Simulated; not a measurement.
# Rh2Na6S4, LDA: a self-consistent calculation at fixed positions

Program: an electronic-structure code (development build), plane waves with its own PAW datasets. The cell is a known structure type with other elements put in, at an estimated volume. It was generated, and needn't be a real material.

## Input

Lengths are in Å, energies in eV and positions fractional. Keys for the starting density, mixing and convergence are left out.

```yaml
crystal:
  lattice:
    - [0.0, 0.0, 6.86973696]
    - [6.35570272, 0.0, 0.0]
    - [3.17785136, 6.26654326, -3.43486848]
  atoms:
    - { symbol: Rh, position: [0.0, 0.0, 0.0] }
    - { symbol: Rh, position: [0.5, 0.0, 0.0] }
    - { symbol: Na, position: [0.25, 0.5, 0.0] }
    - { symbol: Na, position: [0.75, 0.5, 0.0] }
    - { symbol: S, position: [0.1303, 0.138, 0.2606] }
    - { symbol: S, position: [0.8697, 0.862, 0.7394] }
    - { symbol: S, position: [0.3697, 0.3986, 0.7394] }
    - { symbol: S, position: [0.6303, 0.6014, 0.2606] }
    - { symbol: Na, position: [0.4797, 0.7703, 0.4594] }
    - { symbol: Na, position: [0.0203, 0.2297, 0.5406] }
    - { symbol: Na, position: [0.5203, 0.2297, 0.5406] }
    - { symbol: Na, position: [0.9797, 0.7703, 0.4594] }
kpoints:
  mp_grid: { grid: [3, 3, 3], shift: [0.0, 0.0, 0.0] }
magnetization:
  spin_polarized: false
scf:
  occupations: { method: tetrahedron }
  lower_state_search: "off"
hamiltonian:
  pseudopotentials: { kind: paw }
  xc: lda
basis:
  ecutwfc: 420
```

## Result

- Free energy: -24840.7907 eV per cell, -2070.0659 eV per atom (its zero depends on the PAW datasets)
- Valence electrons: 112
- k-points at the start of the run: 8
- Spin: not polarised

Electrons near each atom are the smooth valence density's integral over a sphere (radii in Å: Rh 1.40, Na 1.40, S 1.32). The spheres may overlap, only waves up to 11 Å⁻¹ are summed, and the values aren't ionic charges.

| Atom | Electrons |
|---|---|
| Rh 1 | 15.99 |
| Rh 2 | 15.99 |
| Na 3 | 8.32 |
| Na 4 | 8.32 |
| S 5 | 5.32 |
| S 6 | 5.32 |
| S 7 | 5.32 |
| S 8 | 5.32 |
| Na 9 | 8.34 |
| Na 10 | 8.34 |
| Na 11 | 8.34 |
| Na 12 | 8.34 |

Long-wave Fourier components of the smooth valence density, as its integral over the cell times exp(-iG·r), in electrons:

| h k l | d, Å | Re | Im |
|---|---|---|---|
| 0 0 1 | 6.266 | 13.8 | 0.00 |
| 0 1 0 | 5.668 | 16.1 | 0.00 |
| 0 1 1 | 5.668 | 16.1 | 0.00 |
| 1 1 1 | 3.742 | -14.3 | 0.00 |
| 1 1 -1 | 3.742 | 14.3 | 0.00 |
| 1 -1 0 | 3.742 | 14.3 | 0.00 |
| 1 -1 -2 | 3.742 | -14.3 | 0.00 |
| 0 1 2 | 3.491 | 0.38 | 0.00 |
| 0 1 -1 | 3.491 | 0.38 | 0.00 |
| 2 0 -1 | 3.435 | -5.43 | 0.00 |
| 0 2 1 | 3.178 | 51.8 | 0.00 |
| 0 0 2 | 3.133 | 47.9 | 0.00 |
| 2 0 0 | 3.012 | 33.1 | 0.00 |
| 2 0 -2 | 3.012 | 33.1 | 0.00 |

This state isn't known to be the ground state.
